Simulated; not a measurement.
# YRh3B, HSE06: a self-consistent calculation at fixed positions

Program: an electronic-structure code (development build), plane waves with its own PAW datasets. The cell is strained, with displaced atoms. It was generated, and needn't be a real material.

## Input

Lengths are in Å, energies in eV and positions fractional. Keys for the starting density, mixing and convergence are left out.

```yaml
crystal:
  lattice:
    - [4.144141, 0.025709, -0.009264]
    - [0.025709, 4.226668, 0.046277]
    - [-0.009264, 0.046277, 4.095171]
  atoms:
    - { symbol: "Y", position: [0.008078, 0.00062, 0.013081] }
    - { symbol: Rh, position: [0.993168, 0.488148, 0.468431] }
    - { symbol: Rh, position: [0.496522, 0.000862, 0.500571] }
    - { symbol: Rh, position: [0.501812, 0.492846, 0.955694] }
    - { symbol: B, position: [0.512493, 0.501608, 0.475598] }
kpoints:
  mp_grid: { grid: [3, 3, 3], shift: [0, 0, 0] }
magnetization:
  spin_polarized: false
scf:
  occupations: { method: fermi_dirac, width: 0.0596 }
hamiltonian:
  pseudopotentials: { kind: paw }
  xc: hse06
basis:
  ecutwfc: 420
```

## Result

The hybrid ran on the mesh above. Its free energy and density were then corrected to a 4×4×5 mesh, by adding the change that a PBE run showed between the two meshes.

- Free energy: -23225.8356 eV per cell, -4645.1671 eV per atom (its zero depends on the PAW datasets)
- Valence electrons: 65
- k-points at the start of the run: 14
- Spin: not polarised

Electrons near each atom are the smooth valence density's integral over a sphere (radii in Å: Y 1.40, Rh 1.40, B 1.15). The spheres may overlap, only waves up to 11 Å⁻¹ are summed, and the values aren't ionic charges.

| Atom | Electrons |
|---|---|
| Y 1 | 8.97 |
| Rh 2 | 16.59 |
| Rh 3 | 16.53 |
| Rh 4 | 16.62 |
| B 5 | 3.52 |

Long-wave Fourier components of the smooth valence density, as its integral over the cell times exp(-iG·r), in electrons:

| h k l | d, Å | Re | Im |
|---|---|---|---|
| 0 1 0 | 4.226 | -8.06 | -1.68 |
| 1 0 0 | 4.144 | -8.05 | 0.23 |
| 0 0 1 | 4.094 | -8.28 | 0.20 |
| 1 1 0 | 2.977 | -4.14 | -1.49 |
| 0 1 1 | 2.974 | -4.07 | -0.71 |
| 1 -1 0 | 2.941 | -4.21 | -0.90 |
| 1 0 -1 | 2.919 | -3.65 | 4.76 |
| 0 1 -1 | 2.908 | -4.01 | 1.35 |
| 1 0 1 | 2.906 | -3.54 | -5.68 |
| 1 1 1 | 2.422 | 28.0 | 4.90 |
| 1 -1 -1 | 2.410 | 28.1 | -4.19 |
| 1 1 -1 | 2.394 | 28.3 | -2.28 |
| 1 -1 1 | 2.367 | 27.8 | 2.94 |
| 0 2 0 | 2.113 | 25.3 | 1.59 |

This state isn't known to be the ground state.
